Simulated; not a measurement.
# Se4Cm2, a composed functional +U: a self-consistent calculation at fixed positions

Program: an electronic-structure code (development build), plane waves with its own PAW datasets. The cell is a known structure type with other elements put in, then strained and with its atoms displaced. It was generated, and needn't be a real material.

## Input

Lengths are in Å, energies in eV and positions fractional. Keys for the starting density, mixing and convergence are left out.

```yaml
crystal:
  lattice:
    - [4.139215, 0.003627, 0.02323]
    - [0.003627, 4.177417, -0.008626]
    - [0.047395, -0.017599, 8.487679]
  atoms:
    - { symbol: Se, position: [0.992276, 0.99519, 0.999685] }
    - { symbol: Se, position: [0.505934, 0.499269, 0.002227] }
    - { symbol: Se, position: [0.500709, 0.99742, 0.627035] }
    - { symbol: Se, position: [0.001106, 0.506868, 0.369706] }
    - { symbol: Cm, position: [0.487996, 0.00886, 0.272036] }
    - { symbol: Cm, position: [0.986333, 0.498333, 0.730663] }
kpoints:
  mp_grid: { grid: [4, 4, 2], shift: [0.5, 0.5, 0.5] }
magnetization:
  spin_polarized: false
scf:
  occupations: { method: fermi_dirac, width: 0.1212 }
hamiltonian:
  pseudopotentials: { kind: paw }
  xc:
    exchange: { pbe: { weight: 1.0, kappa: 1.215, mu: 0.1084 } }
    correlation: pbesol
  hubbard: { projectors: atomic, sites: [{ species: Cm, l: f, u_eff: 4.28 }] }
basis:
  ecutwfc: 420
```

## Result

- Free energy: -53585.6068 eV per cell, -8930.9345 eV per atom (its zero depends on the PAW datasets)
- Energy extrapolated to zero smearing: -53585.4867 eV per cell
- Valence electrons: 100
- k-points at the start of the run: 16
- Spin: not polarised

Electrons near each atom are the smooth valence density's integral over a sphere (radii in Å: Se 1.40, Cm 1.40). The spheres may overlap, only waves up to 11 Å⁻¹ are summed, and the values aren't ionic charges.

| Atom | Electrons |
|---|---|
| Se 1 | 14.85 |
| Se 2 | 14.85 |
| Se 3 | 14.98 |
| Se 4 | 14.98 |
| Cm 5 | 15.47 |
| Cm 6 | 15.47 |

Eigenvalues of the Hubbard occupation matrices (for one spin):

- Cm 5 5f: 0.01 0.02 0.02 0.90 0.94 0.97 0.98
- Cm 6 5f: 0.01 0.02 0.02 0.92 0.94 0.96 0.97

Long-wave Fourier components of the smooth valence density, as its integral over the cell times exp(-iG·r), in electrons:

| h k l | d, Å | Re | Im |
|---|---|---|---|
| 0 0 1 | 8.487 | 5.01 | -0.36 |
| 0 0 2 | 4.244 | 0.00 | 0.08 |
| 0 1 0 | 4.177 | -0.01 | 0.26 |
| 1 0 0 | 4.139 | -0.02 | 1.20 |
| 0 1 -1 | 3.754 | -0.10 | 5.01 |
| 0 1 1 | 3.742 | -0.67 | -5.16 |
| 1 0 1 | 3.737 | -1.60 | 6.48 |
| 1 0 -1 | 3.704 | 2.34 | -4.27 |
| 0 1 -2 | 2.983 | 0.72 | 17.3 |
| 1 0 2 | 2.980 | 0.01 | 17.9 |
| 0 1 2 | 2.971 | 0.37 | -15.6 |
| 1 0 -2 | 2.947 | -1.04 | -16.2 |
| 1 1 0 | 2.943 | -19.0 | -0.19 |
| 1 -1 0 | 2.938 | -18.8 | -2.37 |

This state isn't known to be the ground state.
